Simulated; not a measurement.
# Ce4Pd4Pb2, a composed functional: a self-consistent calculation at fixed positions

Program: an electronic-structure code (development build), plane waves with its own PAW datasets. The cell is strained, with displaced atoms. It was generated, and needn't be a real material.

## Input

Lengths are in Å, energies in eV and positions fractional. Keys for the starting density, mixing and convergence are left out.

```yaml
crystal:
  lattice:
    - [7.733649, 0.060721, -0.046698]
    - [0.060721, 7.675178, -0.002399]
    - [-0.022824, -0.001173, 3.829052]
  atoms:
    - { symbol: Ce, position: [0.167525, 0.678073, 0.464949] }
    - { symbol: Ce, position: [0.316463, 0.173758, 0.477793] }
    - { symbol: Ce, position: [0.819573, 0.315297, 0.482282] }
    - { symbol: Ce, position: [0.666924, 0.803094, 0.479364] }
    - { symbol: Pd, position: [0.364089, 0.87789, 0.004001] }
    - { symbol: Pd, position: [0.116635, 0.382019, 0.99109] }
    - { symbol: Pd, position: [0.619468, 0.119733, 0.02282] }
    - { symbol: Pd, position: [0.883904, 0.608227, 0.013233] }
    - { symbol: Pb, position: [0.025574, 0.010885, 0.013625] }
    - { symbol: Pb, position: [0.493954, 0.501197, 0.013998] }
kpoints:
  mp_grid: { grid: [3, 3, 5], shift: [0.0, 0.5, 0.5] }
magnetization:
  spin_polarized: false
scf:
  occupations: { method: gaussian, width: 0.179 }
  lower_state_search: "off"
hamiltonian:
  pseudopotentials: { kind: paw }
  xc: { exchange: rpw86, correlation: pbe }
basis:
  ecutwfc: 420
```

## Result

- Free energy: -78591.1924 eV per cell, -7859.1192 eV per atom (its zero depends on the PAW datasets)
- Energy extrapolated to zero smearing: -78591.0197 eV per cell
- Valence electrons: 148
- k-points at the start of the run: 23
- Spin: not polarised

Electrons near each atom are the smooth valence density's integral over a sphere (radii in Å: Ce 1.40, Pd 1.40, Pb 1.40). The spheres may overlap, only waves up to 11 Å⁻¹ are summed, and the values aren't ionic charges.

| Atom | Electrons |
|---|---|
| Ce 1 | 9.44 |
| Ce 2 | 9.44 |
| Ce 3 | 9.42 |
| Ce 4 | 9.38 |
| Pd 5 | 17.48 |
| Pd 6 | 17.52 |
| Pd 7 | 17.40 |
| Pd 8 | 17.52 |
| Pb 9 | 12.21 |
| Pb 10 | 12.17 |

Long-wave Fourier components of the smooth valence density, as its integral over the cell times exp(-iG·r), in electrons:

| h k l | d, Å | Re | Im |
|---|---|---|---|
| 1 0 0 | 7.732 | 1.68 | -3.84 |
| 0 1 0 | 7.675 | -1.60 | -0.96 |
| 1 1 0 | 5.490 | -15.8 | -4.67 |
| 1 -1 0 | 5.405 | -18.9 | -2.35 |
| 2 0 0 | 3.866 | 5.22 | -3.78 |
| 0 2 0 | 3.837 | 6.92 | -2.82 |
| 0 0 1 | 3.829 | 47.8 | -8.20 |
| 2 1 0 | 3.475 | -21.0 | -4.23 |
| 1 2 0 | 3.459 | 22.4 | -2.00 |
| 1 0 -1 | 3.448 | -0.28 | -3.89 |
| 2 -1 0 | 3.431 | 14.8 | -2.41 |
| 0 1 -1 | 3.427 | -1.28 | 0.03 |
| 0 1 1 | 3.425 | -0.06 | -2.10 |
| 1 -2 0 | 3.416 | -18.5 | -1.47 |

This state isn't known to be the ground state.
